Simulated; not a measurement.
# TeNi3O6, a composed functional: a self-consistent calculation at fixed positions

Program: an electronic-structure code (development build), plane waves with its own PAW datasets. The cell matches entry 2211031 of the Crystallography Open Database, at 1.029 times its volume per atom.

## Input

Lengths are in Å, energies in eV and positions fractional. Keys for the starting density, mixing and convergence are left out.

```yaml
crystal:
  lattice:
    - [2.579129, 4.467179, 0.0]
    - [-2.579129, 4.467179, 0.0]
    - [-2.579129, 1.489056, 4.633517]
  atoms:
    - { symbol: Te, position: [0.70847, 0.58306, 0.12551] }
    - { symbol: Ni, position: [0.50655, 0.9869, 0.51975] }
    - { symbol: Ni, position: [0.2144, 0.5712, 0.6432] }
    - { symbol: Ni, position: [0.01272, 0.97456, 0.03806] }
    - { symbol: O, position: [0.9143, 0.4711, 0.8535] }
    - { symbol: O, position: [0.6146, 0.0608, 0.8535] }
    - { symbol: O, position: [0.3246, 0.7611, 0.8535] }
    - { symbol: O, position: [0.4383, 0.7511, 0.3359] }
    - { symbol: O, position: [0.8106, 0.1024, 0.3359] }
    - { symbol: O, position: [0.087, 0.4747, 0.3359] }
kpoints:
  mp_grid: { grid: [4, 5, 4], shift: [0.5, 0.5, 0.5] }
magnetization:
  spin_polarized: false
scf:
  occupations: { method: methfessel_paxton, width: 0.2206 }
  lower_state_search: "off"
hamiltonian:
  pseudopotentials: { kind: paw }
  xc: { exchange: r2scan, correlation: pbe }
basis:
  ecutwfc: 500
```

## Result

- Free energy: -27932.4521 eV per cell, -2793.2452 eV per atom (its zero depends on the PAW datasets)
- Energy extrapolated to zero smearing: -27932.4488 eV per cell
- Valence electrons: 106
- k-points at the start of the run: 40
- Spin: not polarised

Electrons near each atom are the smooth valence density's integral over a sphere (radii in Å: Te 1.40, Ni 1.38, O 0.95). The spheres may overlap, only waves up to 11 Å⁻¹ are summed, and the values aren't ionic charges.

| Atom | Electrons |
|---|---|
| Te 1 | 15.07 |
| Ni 2 | 17.58 |
| Ni 3 | 17.46 |
| Ni 4 | 17.70 |
| O 5 | 5.74 |
| O 6 | 5.74 |
| O 7 | 5.74 |
| O 8 | 5.75 |
| O 9 | 5.75 |
| O 10 | 5.75 |

Long-wave Fourier components of the smooth valence density, as its integral over the cell times exp(-iG·r), in electrons:

| h k l | d, Å | Re | Im |
|---|---|---|---|
| 0 0 1 | 4.633 | -0.09 | 1.00 |
| 0 1 1 | 4.253 | 0.15 | -2.75 |
| 1 0 0 | 4.253 | 0.14 | -2.78 |
| 1 1 0 | 4.253 | 0.14 | 2.78 |
| 0 1 0 | 3.758 | 5.86 | 18.7 |
| 1 0 -1 | 3.758 | 5.86 | 18.7 |
| 1 1 1 | 3.758 | 5.86 | -18.7 |
| 1 1 -1 | 2.743 | 35.0 | -9.57 |
| 0 1 2 | 2.743 | 35.0 | 9.57 |
| 1 0 1 | 2.743 | 35.0 | 9.57 |
| 1 -1 -1 | 2.579 | 34.1 | -0.26 |
| 1 2 1 | 2.579 | 34.1 | -0.27 |
| 2 1 0 | 2.579 | 34.1 | 0.27 |
| 0 1 -1 | 2.360 | 3.84 | 5.35 |

This state isn't known to be the ground state.
